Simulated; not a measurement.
# La2Cu2Si2, PBE +U with spin-orbit coupling: a self-consistent calculation at fixed positions

Program: an electronic-structure code (development build), plane waves with its own PAW datasets. The cell is strained, with displaced atoms. It was generated, and needn't be a real material.

## Input

Lengths are in Å, energies in eV and positions fractional. Keys for the starting density, mixing and convergence are left out.

```yaml
crystal:
  lattice:
    - [4.237084, 0.032512, -0.016117]
    - [-2.090386, 3.664033, 0.019984]
    - [-0.030813, 0.026327, 8.101042]
  atoms:
    - { symbol: La, position: [0.027745, 0.060673, 0.015449] }
    - { symbol: La, position: [0.964203, 0.012336, 0.500708] }
    - { symbol: Cu, position: [0.370926, 0.672135, 0.250778], spin: 1, spin_axis: [-0.0038, 0.00325, 0.99999] }
    - { symbol: Cu, position: [0.69331, 0.360744, 0.760536], spin: 1, spin_axis: [-0.0038, 0.00325, 0.99999] }
    - { symbol: Si, position: [0.321803, 0.703603, 0.734853] }
    - { symbol: Si, position: [0.611632, 0.332215, 0.243826] }
kpoints:
  mp_grid: { grid: [5, 5, 3], shift: [0.5, 0.0, 0.5] }
magnetization:
  noncollinear: true
  spin_orbit: true
scf:
  occupations: { method: gaussian, width: 0.2292 }
hamiltonian:
  pseudopotentials: { kind: paw_fr }
  xc: pbe
  hubbard:
    projectors: all-electron-ortho-atomic
    sites: [{ species: Cu, l: d, u: 5.91, j: 0.72 }]
basis:
  ecutwfc: 420
```

## Result

- Free energy: -27035.1780 eV per cell, -4505.8630 eV per atom (its zero depends on the PAW datasets)
- Energy extrapolated to zero smearing: -27035.1554 eV per cell
- Valence electrons: 68
- k-points at the start of the run: 75
- Spin: spinor wavefunctions, with every site's spin moment under 0.01 μB

Electrons near each atom are the smooth valence density's integral over a sphere (radii in Å: La 1.40, Cu 1.40, Si 1.40). The spheres may overlap, only waves up to 11 Å⁻¹ are summed, and the values aren't ionic charges.

| Atom | Electrons |
|---|---|
| La 1 | 8.25 |
| La 2 | 8.23 |
| Cu 3 | 18.85 |
| Cu 4 | 18.70 |
| Si 5 | 3.39 |
| Si 6 | 3.60 |

Eigenvalues of the Hubbard occupation matrices (spin and orbital together):

- Cu 3 3d: 0.97 0.97 0.97 0.97 0.98 0.98 0.98 0.98 0.98 0.98
- Cu 4 3d: 0.97 0.97 0.97 0.97 0.98 0.98 0.98 0.98 0.98 0.98

Long-wave Fourier components of the smooth valence density, as the integral over the cell of the density times exp(-iG·r), in electrons:

| h k l | d, Å | Re | Im |
|---|---|---|---|
| 0 0 1 | 8.101 | 0.88 | -0.91 |
| 0 0 2 | 4.050 | -24.6 | 0.48 |
| 1 0 0 | 3.696 | -7.98 | 3.17 |
| 0 1 0 | 3.680 | -8.60 | -0.48 |
| 1 -1 0 | 3.648 | -4.10 | 3.40 |
| 1 0 -1 | 3.367 | 23.0 | -6.00 |
| 0 1 1 | 3.359 | 21.4 | -5.14 |
| 1 0 1 | 3.358 | -23.5 | 4.63 |
| 0 1 -1 | 3.342 | -23.2 | 0.22 |
| 1 -1 -1 | 3.338 | -25.6 | 2.43 |
| 1 -1 1 | 3.314 | 25.0 | -5.54 |
| 1 0 -2 | 2.735 | 23.7 | -1.27 |
| 0 1 2 | 2.733 | 23.6 | -5.00 |
| 1 0 2 | 2.726 | 20.0 | -3.71 |

This state isn't known to be the ground state.
